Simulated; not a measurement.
# Rh4F8Mg2, PBE +U: a self-consistent calculation at fixed positions

Program: an electronic-structure code (development build), plane waves with its own PAW datasets. The cell is a slab in vacuum. It was generated, and needn't be a real material.

## Input

Lengths are in Å, energies in eV and positions fractional. Keys for the starting density, mixing and convergence are left out.

```yaml
crystal:
  lattice:
    - [6.461947, 0.0, 0.0]
    - [-3.003649, -10.705967, 0.0]
    - [0.0, 0.0, 19.13337649]
  atoms:
    - { symbol: Rh, position: [0.376291, 0.017268, 0.55575013], spin: 1.0 }
    - { symbol: Rh, position: [0.518659, 0.282546, 0.50270447], spin: 1.0 }
    - { symbol: Rh, position: [0.496287, 0.801332, 0.48056037], spin: 1.0 }
    - { symbol: Rh, position: [0.017927, 0.793948, 0.48958429], spin: 1.0 }
    - { symbol: F, position: [0.224969, 0.685461, 0.52278897] }
    - { symbol: F, position: [0.690644, 0.652914, 0.52367857] }
    - { symbol: F, position: [0.355409, 0.432534, 0.46142533] }
    - { symbol: F, position: [0.200838, 0.151753, 0.53720625] }
    - { symbol: F, position: [0.341051, 0.920504, 0.46021432] }
    - { symbol: F, position: [0.849456, 0.932798, 0.44424987] }
    - { symbol: F, position: [0.841236, 0.421737, 0.45118958] }
    - { symbol: F, position: [0.683842, 0.160135, 0.53893953] }
    - { symbol: Mg, position: [0.935694, 0.122123, 0.46629887] }
    - { symbol: Mg, position: [0.077205, 0.487424, 0.50764688] }
kpoints:
  mp_grid: { grid: [3, 2, 1], shift: [0.5, 0.0, 0.0] }
magnetization:
  spin_polarized: true
scf:
  occupations: { method: fermi_dirac, width: 0.0111 }
hamiltonian:
  pseudopotentials: { kind: paw }
  xc: pbe
  hubbard:
    sites: [{ species: Rh, l: d, u_eff: 3.34 }]
    projectors: all-electron-ortho-atomic
efield:
  axis: 3
  dipole_correction: true
basis:
  ecutwfc: 420
```

## Result

- Free energy: -35912.3555 eV per cell, -2565.1683 eV per atom (its zero depends on the PAW datasets)
- Energy extrapolated to zero smearing: -35912.3555 eV per cell
- Valence electrons: 144
- k-points at the start of the run: 4
- Spin: collinear
- Total spin moment of the cell: about 6.0 μB

Electrons near each atom are the smooth valence density's integral over a sphere (radii in Å: Rh 1.40, F 0.96, Mg 1.40). The spheres may overlap, only waves up to 11 Å⁻¹ are summed, and the values aren't ionic charges. The spin moments are the program's own, from other spheres that don't overlap.

| Atom | Electrons | Spin moment, μB |
|---|---|---|
| Rh 1 | 15.90 | 1.37 |
| Rh 2 | 15.79 | 1.41 |
| Rh 3 | 16.11 | -0.03 |
| Rh 4 | 15.79 | 1.45 |
| F 5 | 6.72 | 0.02 |
| F 6 | 6.60 | 0.03 |
| F 7 | 6.62 | 0.02 |
| F 8 | 6.69 | 0.05 |
| F 9 | 6.77 | 0.08 |
| F 10 | 6.66 | 0.01 |
| F 11 | 6.68 | 0.02 |
| F 12 | 6.70 | 0.06 |
| Mg 13 | 8.66 | 0.01 |
| Mg 14 | 9.01 | 0.00 |

Long-wave Fourier components of the smooth valence density, as its integral over the cell times exp(-iG·r), in electrons:

| h k l | d, Å | Re | Im |
|---|---|---|---|
| 0 0 1 | 19.133 | -139 | -1.28 |
| 0 1 0 | 10.706 | 20.7 | 7.00 |
| 0 0 2 | 9.567 | 126 | 2.66 |
| 0 1 1 | 9.343 | -15.5 | -3.72 |
| 0 1 -1 | 9.343 | -22.6 | -10.5 |
| 0 1 2 | 7.134 | 7.83 | 1.51 |
| 0 1 -2 | 7.134 | 21.1 | 13.5 |
| 0 0 3 | 6.378 | -107 | -4.12 |
| 1 0 0 | 6.222 | -12.8 | -11.7 |
| 1 -1 0 | 6.149 | -14.6 | -15.7 |
| 1 0 1 | 5.917 | 17.3 | 6.06 |
| 1 0 -1 | 5.917 | 7.02 | 16.5 |
| 1 -1 1 | 5.854 | 20.6 | 11.1 |
| 1 -1 -1 | 5.854 | 7.36 | 19.0 |

This state isn't known to be the ground state.
